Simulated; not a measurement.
# Si2Sb2O8, r2SCAN: a self-consistent calculation at fixed positions

Program: an electronic-structure code (development build), plane waves with its own PAW datasets. The cell is a known structure type with other elements put in, then strained and with its atoms displaced. It was generated, and needn't be a real material.

## Input

Lengths are in Å, energies in eV and positions fractional. Keys for the starting density, mixing and convergence are left out.

```yaml
crystal:
  lattice:
    - [4.650804, 0.005423, 0.034371]
    - [0.007834, 6.70778, -0.019391]
    - [-0.280818, -0.015204, 5.086631]
  atoms:
    - { symbol: Si, position: [0.713063, 0.261772, 0.120866] }
    - { symbol: Si, position: [0.27826, 0.754788, 0.891247] }
    - { symbol: Sb, position: [0.210872, 0.248715, 0.670817] }
    - { symbol: Sb, position: [0.787019, 0.748851, 0.324233] }
    - { symbol: O, position: [0.834463, 0.255922, 0.835281] }
    - { symbol: O, position: [0.163243, 0.754927, 0.178723] }
    - { symbol: O, position: [0.373779, 0.243906, 0.048373] }
    - { symbol: O, position: [0.635137, 0.746104, 0.972519] }
    - { symbol: O, position: [0.808039, 0.061198, 0.279424] }
    - { symbol: O, position: [0.209152, 0.562646, 0.723598] }
    - { symbol: O, position: [0.191742, 0.938416, 0.711078] }
    - { symbol: O, position: [0.815516, 0.438289, 0.279625] }
kpoints:
  mp_grid: { grid: [4, 3, 4], shift: [0.5, 0.5, 0.0] }
magnetization:
  spin_polarized: false
scf:
  occupations: { method: fermi_dirac, width: 0.0122 }
  lower_state_search: "off"
hamiltonian:
  pseudopotentials: { kind: paw }
  xc: r2scan
basis:
  ecutwfc: 500
```

## Result

- Free energy: -18825.9904 eV per cell, -1568.8325 eV per atom (its zero depends on the PAW datasets)
- Energy extrapolated to zero smearing: -18825.9884 eV per cell
- Valence electrons: 86
- k-points at the start of the run: 24
- Spin: not polarised

Electrons near each atom are the smooth valence density's integral over a sphere (radii in Å: Si 1.40, Sb 1.40, O 0.95). The spheres may overlap, only waves up to 11 Å⁻¹ are summed, and the values aren't ionic charges.

| Atom | Electrons |
|---|---|
| Si 1 | 8.19 |
| Si 2 | 7.65 |
| Sb 3 | 13.11 |
| Sb 4 | 13.37 |
| O 5 | 5.92 |
| O 6 | 5.95 |
| O 7 | 5.87 |
| O 8 | 5.88 |
| O 9 | 5.81 |
| O 10 | 5.86 |
| O 11 | 5.86 |
| O 12 | 5.94 |

Long-wave Fourier components of the smooth valence density, as its integral over the cell times exp(-iG·r), in electrons:

| h k l | d, Å | Re | Im |
|---|---|---|---|
| 0 1 0 | 6.708 | -0.05 | 0.03 |
| 0 0 1 | 5.088 | 4.20 | -1.29 |
| 1 0 0 | 4.646 | 10.1 | -0.01 |
| 0 1 -1 | 4.065 | -15.8 | 0.24 |
| 0 1 1 | 4.043 | 15.0 | -0.18 |
| 1 1 0 | 3.823 | -8.00 | -0.64 |
| 1 -1 0 | 3.816 | 8.48 | -0.56 |
| 1 0 -1 | 3.515 | -35.2 | 1.32 |
| 0 2 0 | 3.354 | -26.6 | 0.00 |
| 1 0 1 | 3.352 | 18.7 | 0.77 |
| 1 1 -1 | 3.121 | -1.86 | -0.96 |
| 1 -1 -1 | 3.107 | 1.82 | -0.22 |
| 1 -1 1 | 3.001 | -12.7 | -0.08 |
| 1 1 1 | 2.996 | 11.9 | 1.02 |

This state isn't known to be the ground state.
